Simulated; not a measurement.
# SiNi2, BLYP: a self-consistent calculation at fixed positions

Program: an electronic-structure code (development build), plane waves with its own PAW datasets. The cell is a known structure type with other elements put in, at an estimated volume. It was generated, and needn't be a real material.

## Input

Lengths are in Å, energies in eV and positions fractional. Keys for the starting density, mixing and convergence are left out.

```yaml
crystal:
  lattice:
    - [0.0, 2.96834398, 2.96834398]
    - [2.96834398, 0.0, 2.96834398]
    - [2.96834398, 2.96834398, 0.0]
  atoms:
    - { symbol: Si, position: [0.0, 0.0, 0.0] }
    - { symbol: Ni, position: [0.25, 0.25, 0.25] }
    - { symbol: Ni, position: [0.75, 0.75, 0.75] }
kpoints:
  mp_grid: { grid: [5, 5, 5], shift: [0.0, 0.0, 0.0] }
magnetization:
  spin_polarized: false
scf:
  occupations: { method: tetrahedron }
hamiltonian:
  pseudopotentials: { kind: paw }
  xc: blyp
basis:
  ecutwfc: 420
```

## Result

- Free energy: -12335.9586 eV per cell, -4111.9862 eV per atom (its zero depends on the PAW datasets)
- Valence electrons: 40
- k-points at the start of the run: 10
- Spin: not polarised

Electrons near each atom are the smooth valence density's integral over a sphere (radii in Å: Si 1.40, Ni 1.38). The spheres may overlap, only waves up to 11 Å⁻¹ are summed, and the values aren't ionic charges.

| Atom | Electrons |
|---|---|
| Si 1 | 3.30 |
| Ni 2 | 17.40 |
| Ni 3 | 17.40 |

Long-wave Fourier components of the smooth valence density, as its integral over the cell times exp(-iG·r), in electrons:

| h k l | d, Å | Re | Im |
|---|---|---|---|
| 0 1 0 | 3.428 | 1.43 | 0.00 |
| 1 0 0 | 3.428 | 1.43 | 0.00 |
| 1 1 1 | 3.428 | 1.43 | 0.00 |
| 0 0 1 | 3.428 | 1.43 | 0.00 |
| 0 1 1 | 2.968 | -26.0 | 0.00 |
| 1 0 1 | 2.968 | -26.0 | 0.00 |
| 1 1 0 | 2.968 | -26.0 | 0.00 |
| 1 1 2 | 2.099 | 21.9 | 0.00 |
| 1 -1 0 | 2.099 | 21.9 | 0.00 |
| 0 1 -1 | 2.099 | 21.9 | 0.00 |
| 1 0 -1 | 2.099 | 21.9 | 0.00 |
| 1 2 1 | 2.099 | 21.9 | 0.00 |
| 2 1 1 | 2.099 | 21.9 | 0.00 |
| 0 2 1 | 1.790 | -0.17 | 0.00 |

This state isn't known to be the ground state.
